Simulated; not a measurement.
# Ge4Rh4Gd4, LDA: a self-consistent calculation at fixed positions

Program: an electronic-structure code (development build), plane waves with its own PAW datasets. The cell is a known structure type with other elements put in, at an estimated volume. It was generated, and needn't be a real material.

## Input

Lengths are in Å, energies in eV and positions fractional. Keys for the starting density, mixing and convergence are left out.

```yaml
crystal:
  lattice:
    - [7.001473, 0.0, 0.0]
    - [0.0, 4.382157, 0.0]
    - [0.0, 0.0, 7.788307]
  atoms:
    - { symbol: Ge, position: [0.788, 0.25, 0.607] }
    - { symbol: Ge, position: [0.712, 0.75, 0.107] }
    - { symbol: Ge, position: [0.288, 0.25, 0.893] }
    - { symbol: Ge, position: [0.212, 0.75, 0.393] }
    - { symbol: Rh, position: [0.155, 0.25, 0.561] }
    - { symbol: Rh, position: [0.345, 0.75, 0.061] }
    - { symbol: Rh, position: [0.655, 0.25, 0.939] }
    - { symbol: Rh, position: [0.845, 0.75, 0.439] }
    - { symbol: Gd, position: [0.506, 0.25, 0.301] }
    - { symbol: Gd, position: [0.994, 0.75, 0.801] }
    - { symbol: Gd, position: [0.006, 0.25, 0.199] }
    - { symbol: Gd, position: [0.494, 0.75, 0.699] }
kpoints:
  mp_grid: { grid: [3, 4, 3], shift: [0.5, 0.0, 0.5] }
magnetization:
  spin_polarized: false
scf:
  occupations: { method: fermi_dirac }
  lower_state_search: "off"
hamiltonian:
  pseudopotentials: { kind: paw }
  xc: lda
basis:
  ecutwfc: 420
```

## Result

- Free energy: -78469.0345 eV per cell, -6539.0862 eV per atom (its zero depends on the PAW datasets)
- Energy extrapolated to zero smearing: -78467.3419 eV per cell
- Valence electrons: 196
- k-points at the start of the run: 12
- Spin: not polarised

Electrons near each atom are the smooth valence density's integral over a sphere (radii in Å: Ge 1.40, Rh 1.40, Gd 1.40). The spheres may overlap, only waves up to 11 Å⁻¹ are summed, and the values aren't ionic charges.

| Atom | Electrons |
|---|---|
| Ge 1 | 13.11 |
| Ge 2 | 13.11 |
| Ge 3 | 13.11 |
| Ge 4 | 13.11 |
| Rh 5 | 16.24 |
| Rh 6 | 16.24 |
| Rh 7 | 16.24 |
| Rh 8 | 16.24 |
| Gd 9 | 15.91 |
| Gd 10 | 15.91 |
| Gd 11 | 15.91 |
| Gd 12 | 15.91 |

Long-wave Fourier components of the smooth valence density, as its integral over the cell times exp(-iG·r), in electrons:

| h k l | d, Å | Re | Im |
|---|---|---|---|
| 1 0 1 | 5.207 | -20.8 | 0.00 |
| 1 0 -1 | 5.207 | -20.8 | 0.00 |
| 0 0 2 | 3.894 | 6.06 | 0.00 |
| 0 1 1 | 3.819 | -1.41 | 0.00 |
| 0 1 -1 | 3.819 | 1.41 | 0.00 |
| 2 0 0 | 3.501 | -7.81 | 0.00 |
| 1 0 2 | 3.403 | 11.1 | 0.00 |
| 1 0 -2 | 3.403 | -11.1 | 0.00 |
| 1 1 1 | 3.353 | 4.10 | 0.00 |
| 1 1 -1 | 3.353 | 4.10 | 0.00 |
| 1 -1 1 | 3.353 | -4.10 | 0.00 |
| 1 -1 -1 | 3.353 | -4.10 | 0.00 |
| 2 0 1 | 3.193 | 0.97 | 0.00 |
| 2 0 -1 | 3.193 | -0.97 | 0.00 |

This state isn't known to be the ground state.
